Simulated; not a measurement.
# SbRbF6, PBE: a self-consistent calculation at fixed positions

Program: an electronic-structure code (development build), plane waves with its own PAW datasets. The cell is a known structure type with other elements put in, at an estimated volume. It was generated, and needn't be a real material.

## Input

Lengths are in Å, energies in eV and positions fractional. Keys for the starting density, mixing and convergence are left out.

```yaml
crystal:
  lattice:
    - [3.83257, 2.212733, 2.613692]
    - [-3.83257, 2.212733, 2.613692]
    - [0.0, -4.425475, 2.613692]
  atoms:
    - { symbol: Sb, position: [0.0, 0.0, 0.0] }
    - { symbol: Rb, position: [0.5, 0.5, 0.5] }
    - { symbol: F, position: [0.716, 0.789, 0.103] }
    - { symbol: F, position: [0.103, 0.716, 0.789] }
    - { symbol: F, position: [0.789, 0.103, 0.716] }
    - { symbol: F, position: [0.284, 0.211, 0.897] }
    - { symbol: F, position: [0.897, 0.284, 0.211] }
    - { symbol: F, position: [0.211, 0.897, 0.284] }
kpoints:
  mp_grid: { grid: [4, 4, 4], shift: [0.0, 0.0, 0.0] }
magnetization:
  spin_polarized: false
scf:
  occupations: { method: fermi_dirac }
  lower_state_search: "off"
hamiltonian:
  pseudopotentials: { kind: paw }
  xc: pbe
basis:
  ecutwfc: 420
```

## Result

- Free energy: -14605.4337 eV per cell, -1825.6792 eV per atom (its zero depends on the PAW datasets)
- Energy extrapolated to zero smearing: -14605.4337 eV per cell
- Valence electrons: 66
- k-points at the start of the run: 14
- Spin: not polarised

Electrons near each atom are the smooth valence density's integral over a sphere (radii in Å: Sb 1.40, Rb 1.40, F 0.96). The spheres may overlap, only waves up to 11 Å⁻¹ are summed, and the values aren't ionic charges.

| Atom | Electrons |
|---|---|
| Sb 1 | 14.53 |
| Rb 2 | 7.44 |
| F 3 | 6.75 |
| F 4 | 6.75 |
| F 5 | 6.75 |
| F 6 | 6.75 |
| F 7 | 6.75 |
| F 8 | 6.75 |

Long-wave Fourier components of the smooth valence density, as its integral over the cell times exp(-iG·r), in electrons:

| h k l | d, Å | Re | Im |
|---|---|---|---|
| 1 0 0 | 5.066 | 15.9 | 0.00 |
| 0 0 1 | 5.066 | 15.9 | 0.00 |
| 0 1 0 | 5.066 | 15.9 | 0.00 |
| 1 0 -1 | 3.833 | 12.4 | 0.00 |
| 1 -1 0 | 3.833 | 12.4 | 0.00 |
| 0 1 -1 | 3.833 | 12.4 | 0.00 |
| 1 0 1 | 3.376 | 16.5 | 0.00 |
| 1 1 0 | 3.376 | 16.5 | 0.00 |
| 0 1 1 | 3.376 | 16.5 | 0.00 |
| 1 1 -1 | 3.057 | 11.2 | 0.00 |
| 1 -1 1 | 3.057 | 11.2 | 0.00 |
| 1 -1 -1 | 3.057 | 11.2 | 0.00 |
| 1 1 1 | 2.614 | -19.1 | 0.00 |
| 2 0 0 | 2.533 | -4.15 | 0.00 |

This state isn't known to be the ground state.
